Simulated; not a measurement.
# O4F4In4, r2SCAN: a self-consistent calculation at fixed positions

Program: an electronic-structure code (development build), plane waves with its own PAW datasets. The cell is strained, with displaced atoms. It was generated, and needn't be a real material.

## Input

Lengths are in Å, energies in eV and positions fractional. Keys for the starting density, mixing and convergence are left out.

```yaml
crystal:
  lattice:
    - [-4.397941, -0.127199, 3.585596]
    - [4.218654, 0.101104, 3.372765]
    - [0.049508, 5.306399, 3.460299]
  atoms:
    - { symbol: O, position: [0.736628, 0.999321, 0.532899] }
    - { symbol: O, position: [0.989436, 0.27161, 0.988861] }
    - { symbol: O, position: [0.229926, 0.012254, 0.496565] }
    - { symbol: O, position: [0.025948, 0.774096, 0.01089] }
    - { symbol: F, position: [0.531351, 0.520227, 0.979852] }
    - { symbol: F, position: [0.039378, 0.519846, 0.485397] }
    - { symbol: F, position: [0.486105, 0.504087, 0.488124] }
    - { symbol: F, position: [0.496606, 0.043678, 0.982374] }
    - { symbol: In, position: [0.668845, 0.344586, 0.262002] }
    - { symbol: In, position: [0.053363, 0.908219, 0.279895] }
    - { symbol: In, position: [0.347118, 0.678902, 0.743537] }
    - { symbol: In, position: [0.916783, 0.03397, 0.770244] }
kpoints:
  mp_grid: { grid: [4, 4, 4], shift: [0.0, 0.5, 0.5] }
magnetization:
  spin_polarized: false
scf:
  occupations: { method: fermi_dirac, width: 0.0128 }
  lower_state_search: "off"
hamiltonian:
  pseudopotentials: { kind: paw }
  xc: r2scan
basis:
  ecutwfc: 500
```

## Result

- Free energy: -27964.5449 eV per cell, -2330.3787 eV per atom (its zero depends on the PAW datasets)
- Energy extrapolated to zero smearing: -27964.5449 eV per cell
- Valence electrons: 104
- k-points at the start of the run: 32
- Spin: not polarised

Electrons near each atom are the smooth valence density's integral over a sphere (radii in Å: O 0.95, F 0.96, In 1.40). The spheres may overlap, only waves up to 11 Å⁻¹ are summed, and the values aren't ionic charges.

| Atom | Electrons |
|---|---|
| O 1 | 5.73 |
| O 2 | 5.63 |
| O 3 | 5.72 |
| O 4 | 5.73 |
| F 5 | 6.75 |
| F 6 | 6.76 |
| F 7 | 6.76 |
| F 8 | 6.70 |
| In 9 | 11.34 |
| In 10 | 11.54 |
| In 11 | 11.37 |
| In 12 | 11.53 |

Long-wave Fourier components of the smooth valence density, as its integral over the cell times exp(-iG·r), in electrons:

| h k l | d, Å | Re | Im |
|---|---|---|---|
| 0 0 1 | 5.314 | -1.68 | 1.63 |
| 1 0 0 | 4.994 | 5.82 | 0.69 |
| 1 0 1 | 4.840 | 5.02 | 0.50 |
| 0 1 1 | 4.781 | -6.63 | 2.00 |
| 0 1 0 | 4.675 | 6.21 | 3.58 |
| 1 -1 0 | 4.300 | 3.55 | -2.17 |
| 1 1 1 | 3.476 | -0.71 | -3.18 |
| 1 -1 -1 | 3.432 | 26.6 | -2.15 |
| 1 -1 1 | 3.260 | -28.0 | -0.63 |
| 1 0 -1 | 3.038 | -7.06 | 5.83 |
| 0 1 2 | 2.981 | -5.95 | -3.22 |
| 1 0 2 | 2.935 | -6.06 | -1.52 |
| 1 1 0 | 2.916 | 29.7 | 3.91 |
| 0 1 -1 | 2.904 | 8.45 | -5.56 |

This state isn't known to be the ground state.
